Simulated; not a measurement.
# CsClO3, r2SCAN with spin-orbit coupling: a self-consistent calculation at fixed positions

Program: an electronic-structure code (development build), plane waves with its own PAW datasets. The cell is strained, with displaced atoms. It was generated, and needn't be a real material.

## Input

Lengths are in Å, energies in eV and positions fractional. Keys for the starting density, mixing and convergence are left out.

```yaml
crystal:
  lattice:
    - [3.164213, 1.840571, 2.694716]
    - [-3.176298, 1.828627, 2.716876]
    - [-0.016387, -3.6824, 2.714695]
  atoms:
    - { symbol: Cs, position: [0.002114, 0.002603, 0.994215] }
    - { symbol: Cl, position: [0.464402, 0.463883, 0.466088] }
    - { symbol: O, position: [0.521462, 0.151044, 0.516971] }
    - { symbol: O, position: [0.523938, 0.516573, 0.15148] }
    - { symbol: O, position: [0.146824, 0.520233, 0.519425] }
kpoints:
  mp_grid: { grid: [4, 4, 4], shift: [0.5, 0.5, 0.5] }
magnetization:
  noncollinear: true
  spin_orbit: true
scf:
  occupations: { method: fermi_dirac }
hamiltonian:
  pseudopotentials: { kind: paw_fr }
  xc: r2scan
basis:
  ecutwfc: 500
```

## Result

- Free energy: -8458.1624 eV per cell, -1691.6325 eV per atom (its zero depends on the PAW datasets)
- Energy extrapolated to zero smearing: -8458.1624 eV per cell
- Valence electrons: 34
- k-points at the start of the run: 32
- Spin: spinor wavefunctions, with every site's spin moment under 0.01 μB

Electrons near each atom are the smooth valence density's integral over a sphere (radii in Å: Cs 1.40, Cl 1.28, O 0.95). The spheres may overlap, only waves up to 11 Å⁻¹ are summed, and the values aren't ionic charges.

| Atom | Electrons |
|---|---|
| Cs 1 | 6.69 |
| Cl 2 | 9.34 |
| O 3 | 5.97 |
| O 4 | 5.94 |
| O 5 | 5.93 |

Long-wave Fourier components of the smooth valence density, as its integral over the cell times exp(-iG·r), in electrons:

| h k l | d, Å | Re | Im |
|---|---|---|---|
| 0 0 1 | 4.571 | -6.82 | -3.90 |
| 0 1 0 | 4.558 | -6.80 | -4.22 |
| 1 0 0 | 4.542 | -6.64 | -3.81 |
| 0 1 1 | 3.281 | 6.65 | 8.48 |
| 1 1 0 | 3.267 | 6.68 | 8.33 |
| 1 0 1 | 3.259 | 6.75 | 8.54 |
| 1 0 -1 | 3.187 | 4.88 | -0.26 |
| 0 1 -1 | 3.176 | 5.16 | -0.17 |
| 1 -1 0 | 3.170 | 4.86 | -0.27 |
| 1 1 1 | 2.709 | 4.83 | -13.0 |
| 1 -1 -1 | 2.614 | 7.77 | 4.28 |
| 1 1 -1 | 2.610 | 7.44 | -4.65 |
| 1 -1 1 | 2.596 | 7.32 | -4.32 |
| 0 0 2 | 2.286 | 8.80 | -4.32 |

This state isn't known to be the ground state.
